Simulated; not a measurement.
# Na2InB2, a composed functional: a self-consistent calculation at fixed positions

Program: an electronic-structure code (development build), plane waves with its own PAW datasets. The cell is a known structure type with other elements put in, then strained and with its atoms displaced. It was generated, and needn't be a real material.

## Input

Lengths are in Å, energies in eV and positions fractional. Keys for the starting density, mixing and convergence are left out.

```yaml
crystal:
  lattice:
    - [3.283873, -0.00177, 0.024023]
    - [1.645284, -6.229785, 0.045005]
    - [-0.023819, 0.017296, -3.332612]
  atoms:
    - { symbol: Na, position: [0.141612, 0.748334, 0.961176] }
    - { symbol: Na, position: [0.804666, 0.257512, 0.045072] }
    - { symbol: In, position: [0.47674, 0.040007, 0.470286] }
    - { symbol: B, position: [0.397814, 0.396074, 0.499431] }
    - { symbol: B, position: [0.720174, 0.598097, 0.539806] }
kpoints:
  mp_grid: { grid: [6, 3, 5], shift: [0.0, 0.5, 0.5] }
magnetization:
  spin_polarized: false
scf:
  occupations: { method: fermi_dirac }
  lower_state_search: "off"
hamiltonian:
  pseudopotentials: { kind: paw }
  xc: { exchange: r2scan, correlation: pbe }
basis:
  ecutwfc: 500
```

## Result

- Free energy: -8896.3985 eV per cell, -1779.2797 eV per atom (its zero depends on the PAW datasets)
- Energy extrapolated to zero smearing: -8896.3708 eV per cell
- Valence electrons: 37
- k-points at the start of the run: 46
- Spin: not polarised

Electrons near each atom are the smooth valence density's integral over a sphere (radii in Å: Na 1.40, In 1.40, B 1.15). The spheres may overlap, only waves up to 11 Å⁻¹ are summed, and the values aren't ionic charges.

| Atom | Electrons |
|---|---|
| Na 1 | 8.66 |
| Na 2 | 8.98 |
| In 3 | 11.71 |
| B 4 | 2.68 |
| B 5 | 2.48 |

Long-wave Fourier components of the smooth valence density, as its integral over the cell times exp(-iG·r), in electrons:

| h k l | d, Å | Re | Im |
|---|---|---|---|
| 0 1 0 | 6.229 | 6.32 | -2.84 |
| 0 0 1 | 3.332 | 2.11 | -1.41 |
| 1 1 0 | 3.176 | 3.49 | 2.69 |
| 1 0 0 | 3.174 | -2.72 | 0.50 |
| 0 2 0 | 3.114 | -5.83 | -3.21 |
| 0 1 -1 | 2.951 | -1.36 | 3.55 |
| 0 1 1 | 2.925 | -9.32 | 0.45 |
| 1 2 0 | 2.577 | -11.6 | 0.93 |
| 1 -1 0 | 2.574 | -15.1 | -5.31 |
| 1 1 -1 | 2.318 | 16.5 | 0.20 |
| 1 0 -1 | 2.312 | 9.57 | 0.05 |
| 0 2 -1 | 2.287 | -16.3 | 3.70 |
| 1 0 1 | 2.285 | 13.9 | 2.73 |
| 1 1 1 | 2.280 | 13.8 | 1.32 |

This state isn't known to be the ground state.
